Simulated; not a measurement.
# P2Sb6B2, PBE: a self-consistent calculation at fixed positions

Program: an electronic-structure code (development build), plane waves with its own PAW datasets. The cell is disordered. It was generated, and needn't be a real material.

## Input

Lengths are in Å, energies in eV and positions fractional. Keys for the starting density, mixing and convergence are left out.

```yaml
crystal:
  lattice:
    - [6.331663, 0.063307, -0.454337]
    - [0.72487, 6.218669, -0.237783]
    - [-0.611354, -1.420811, 5.895268]
  atoms:
    - { symbol: P, position: [0.025385, 0.89449, 0.402924] }
    - { symbol: P, position: [0.367733, 0.754809, 0.673291] }
    - { symbol: Sb, position: [0.709059, 0.410865, 0.503277] }
    - { symbol: Sb, position: [0.309679, 0.238637, 0.596803] }
    - { symbol: Sb, position: [0.517145, 0.540553, 0.053447] }
    - { symbol: Sb, position: [0.049965, 0.424917, 0.205079] }
    - { symbol: Sb, position: [0.448251, 0.078675, 0.109855] }
    - { symbol: Sb, position: [0.846933, 0.791303, 0.927659] }
    - { symbol: B, position: [0.705229, 0.018074, 0.605317] }
    - { symbol: B, position: [0.043583, 0.09393, 0.81504] }
kpoints:
  mp_grid: { grid: [3, 3, 3], shift: [0.0, 0.5, 0.5] }
magnetization:
  spin_polarized: false
scf:
  occupations: { method: fermi_dirac }
  lower_state_search: "off"
hamiltonian:
  pseudopotentials: { kind: paw }
  xc: pbe
basis:
  ecutwfc: 420
```

## Result

- Free energy: -40721.4890 eV per cell, -4072.1489 eV per atom (its zero depends on the PAW datasets)
- Energy extrapolated to zero smearing: -40721.3923 eV per cell
- Valence electrons: 106
- k-points at the start of the run: 14
- Spin: not polarised

Electrons near each atom are the smooth valence density's integral over a sphere (radii in Å: P 1.39, Sb 1.40, B 1.15). The spheres may overlap, only waves up to 11 Å⁻¹ are summed, and the values aren't ionic charges.

| Atom | Electrons |
|---|---|
| P 1 | 4.22 |
| P 2 | 4.13 |
| Sb 3 | 13.02 |
| Sb 4 | 12.99 |
| Sb 5 | 13.00 |
| Sb 6 | 12.98 |
| Sb 7 | 13.01 |
| Sb 8 | 12.98 |
| B 9 | 2.20 |
| B 10 | 2.25 |

Long-wave Fourier components of the smooth valence density, as its integral over the cell times exp(-iG·r), in electrons:

| h k l | d, Å | Re | Im |
|---|---|---|---|
| 1 0 0 | 6.232 | -10.5 | 2.54 |
| 0 1 0 | 5.994 | -11.6 | -11.2 |
| 0 0 1 | 5.792 | 7.79 | -6.50 |
| 0 1 -1 | 4.854 | 9.56 | 9.26 |
| 1 0 -1 | 4.581 | -1.65 | 4.73 |
| 1 1 0 | 4.515 | -15.9 | 0.17 |
| 1 1 -1 | 4.234 | -5.40 | 0.98 |
| 1 -1 0 | 4.148 | 13.4 | -15.5 |
| 1 0 1 | 3.970 | -6.32 | 1.67 |
| 0 1 1 | 3.705 | -2.35 | 26.5 |
| 1 -1 1 | 3.522 | 9.78 | 22.9 |
| 1 -1 -1 | 3.241 | 3.16 | -7.78 |
| 1 1 1 | 3.132 | -11.8 | 11.4 |
| 2 0 0 | 3.116 | 7.37 | 8.30 |

This state isn't known to be the ground state.
